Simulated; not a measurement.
# Ga15Ba4, a composed functional: a self-consistent calculation at fixed positions

Program: an electronic-structure code (development build), plane waves with its own PAW datasets. The cell is a crystal's, with a point defect. It was generated, and needn't be a real material.

## Input

Lengths are in Å, energies in eV and positions fractional. Keys for the starting density, mixing and convergence are left out.

```yaml
crystal:
  lattice:
    - [2.340795, 7.029494, 5.588541]
    - [6.917644, -2.204191, 5.456853]
    - [2.382236, 2.277281, -5.522647]
  atoms:
    - { symbol: Ga, position: [0.388092, 0.413998, 0.298532] }
    - { symbol: Ga, position: [0.365377, 0.938117, 0.809302] }
    - { symbol: Ga, position: [0.871904, 0.190999, 0.534937] }
    - { symbol: Ga, position: [0.865126, 0.691046, 0.075447] }
    - { symbol: Ga, position: [0.130141, 0.804793, 0.44678] }
    - { symbol: Ga, position: [0.622803, 0.070951, 0.196225] }
    - { symbol: Ga, position: [0.608121, 0.547728, 0.699107] }
    - { symbol: Ga, position: [0.191957, 0.094512, 0.491834] }
    - { symbol: Ga, position: [0.173234, 0.600636, 0.055059] }
    - { symbol: Ga, position: [0.685551, 0.354444, 0.272959] }
    - { symbol: Ga, position: [0.685599, 0.847936, 0.786312] }
    - { symbol: Ga, position: [0.29613, 0.15516, 0.217852] }
    - { symbol: Ga, position: [0.316962, 0.659643, 0.741754] }
    - { symbol: Ga, position: [0.812379, 0.40352, 0.977434] }
    - { symbol: Ga, position: [0.826344, 0.902923, 0.482773] }
    - { symbol: Ba, position: [0.029712, 0.971131, 0.000194] }
    - { symbol: Ba, position: [0.99862, 0.486968, 0.495374] }
    - { symbol: Ba, position: [0.490635, 0.239173, 0.760826] }
    - { symbol: Ba, position: [0.492711, 0.730901, 0.228747] }
kpoints:
  mp_grid: { grid: [2, 3, 3], shift: [0.0, 0.0, 0.0] }
magnetization:
  spin_polarized: false
scf:
  occupations: { method: methfessel_paxton, width: 0.04 }
  lower_state_search: "off"
hamiltonian:
  pseudopotentials: { kind: paw }
  xc:
    exchange: { pbe: { weight: 1.0, kappa: 0.699, mu: 0.1161 } }
    correlation: { pbe: { weight: 1.0, beta: 0.0593 } }
basis:
  ecutwfc: 420
```

## Result

- Free energy: -79421.4666 eV per cell, -4180.0772 eV per atom (its zero depends on the PAW datasets)
- Energy extrapolated to zero smearing: -79421.4667 eV per cell
- Valence electrons: 235
- k-points at the start of the run: 10
- Spin: not polarised

Electrons near each atom are the smooth valence density's integral over a sphere (radii in Å: Ga 1.40, Ba 1.40). The spheres may overlap, only waves up to 11 Å⁻¹ are summed, and the values aren't ionic charges.

| Atom | Electrons |
|---|---|
| Ga 1 | 11.90 |
| Ga 2 | 11.90 |
| Ga 3 | 11.88 |
| Ga 4 | 11.93 |
| Ga 5 | 11.96 |
| Ga 6 | 11.85 |
| Ga 7 | 11.92 |
| Ga 8 | 11.94 |
| Ga 9 | 11.92 |
| Ga 10 | 12.06 |
| Ga 11 | 11.90 |
| Ga 12 | 11.99 |
| Ga 13 | 12.04 |
| Ga 14 | 11.91 |
| Ga 15 | 11.95 |
| Ba 16 | 7.40 |
| Ba 17 | 7.35 |
| Ba 18 | 7.36 |
| Ba 19 | 7.38 |

Long-wave Fourier components of the smooth valence density, as the integral over the cell of the density times exp(-iG·r), in electrons:

| h k l | d, Å | Re | Im |
|---|---|---|---|
| 1 0 0 | 8.614 | -8.74 | 5.34 |
| 0 1 0 | 8.086 | 3.91 | 9.91 |
| 1 1 0 | 7.266 | 14.1 | 2.92 |
| 0 0 1 | 6.088 | -7.60 | -11.2 |
| 0 1 -1 | 5.710 | 9.75 | 10.2 |
| 1 1 -1 | 5.529 | -46.4 | -2.27 |
| 1 -1 0 | 5.090 | -2.93 | -17.4 |
| 1 0 -1 | 5.074 | -7.08 | 13.4 |
| 1 0 1 | 4.876 | -13.7 | -0.98 |
| 2 1 0 | 4.492 | 2.64 | -2.29 |
| 0 1 1 | 4.308 | -43.7 | 15.2 |
| 2 0 0 | 4.307 | -35.9 | 8.54 |
| 1 2 0 | 4.264 | -40.2 | -5.03 |
| 1 -1 1 | 4.242 | -39.1 | -12.9 |

This state isn't known to be the ground state.
